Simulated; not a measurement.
# Ga2, a composed functional: a self-consistent calculation at fixed positions

Program: an electronic-structure code (development build), plane waves with its own PAW datasets. The cell is a crystal's, with a point defect. It was generated, and needn't be a real material.

## Input

Lengths are in Å, energies in eV and positions fractional. Keys for the starting density, mixing and convergence are left out.

```yaml
crystal:
  lattice:
    - [0.002618, 2.847925, 2.871593]
    - [2.89716, 0.007941, 2.86627]
    - [2.989672, 2.935114, -0.084571]
  atoms:
    - { symbol: Ga, position: [0.241934, 0.274742, 0.249791] }
    - { symbol: Ga, position: [0.749605, 0.735682, 0.76701] }
kpoints:
  mp_grid: { grid: [5, 5, 5], shift: [0.5, 0.5, 0.5] }
magnetization:
  spin_polarized: false
scf:
  occupations: { method: fermi_dirac, width: 0.0117 }
  lower_state_search: "off"
hamiltonian:
  pseudopotentials: { kind: paw }
  xc: { exchange: { b88: 0.29, slater: 0.71 }, correlation: pbe }
basis:
  ecutwfc: 420
```

## Result

- Free energy: -7413.8870 eV per cell, -3706.9435 eV per atom (its zero depends on the PAW datasets)
- Energy extrapolated to zero smearing: -7413.8865 eV per cell
- Valence electrons: 26
- k-points at the start of the run: 63
- Spin: not polarised

Electrons near each atom are the smooth valence density's integral over a sphere (radii in Å: Ga 1.40). The spheres may overlap, only waves up to 11 Å⁻¹ are summed, and the values aren't ionic charges.

| Atom | Electrons |
|---|---|
| Ga 1 | 11.68 |
| Ga 2 | 11.68 |

Long-wave Fourier components of the smooth valence density, as its integral over the cell times exp(-iG·r), in electrons:

| h k l | d, Å | Re | Im |
|---|---|---|---|
| 0 0 1 | 3.466 | 1.05 | -0.06 |
| 1 1 1 | 3.334 | 0.85 | -0.05 |
| 1 0 0 | 3.330 | 0.46 | 0.01 |
| 0 1 0 | 3.323 | -2.33 | 0.08 |
| 0 1 1 | 2.940 | -17.7 | 1.51 |
| 1 1 0 | 2.909 | -17.6 | 0.11 |
| 1 0 1 | 2.886 | -17.5 | 0.46 |
| 1 0 -1 | 2.100 | 14.3 | 1.14 |
| 1 1 2 | 2.093 | 14.2 | -1.60 |
| 0 1 -1 | 2.077 | 14.0 | 0.28 |
| 1 2 1 | 2.038 | 13.8 | -1.27 |
| 1 -1 0 | 2.027 | 13.9 | 0.82 |
| 2 1 1 | 2.022 | 14.0 | -0.45 |
| 0 1 2 | 1.804 | 0.17 | -0.02 |

This state isn't known to be the ground state.
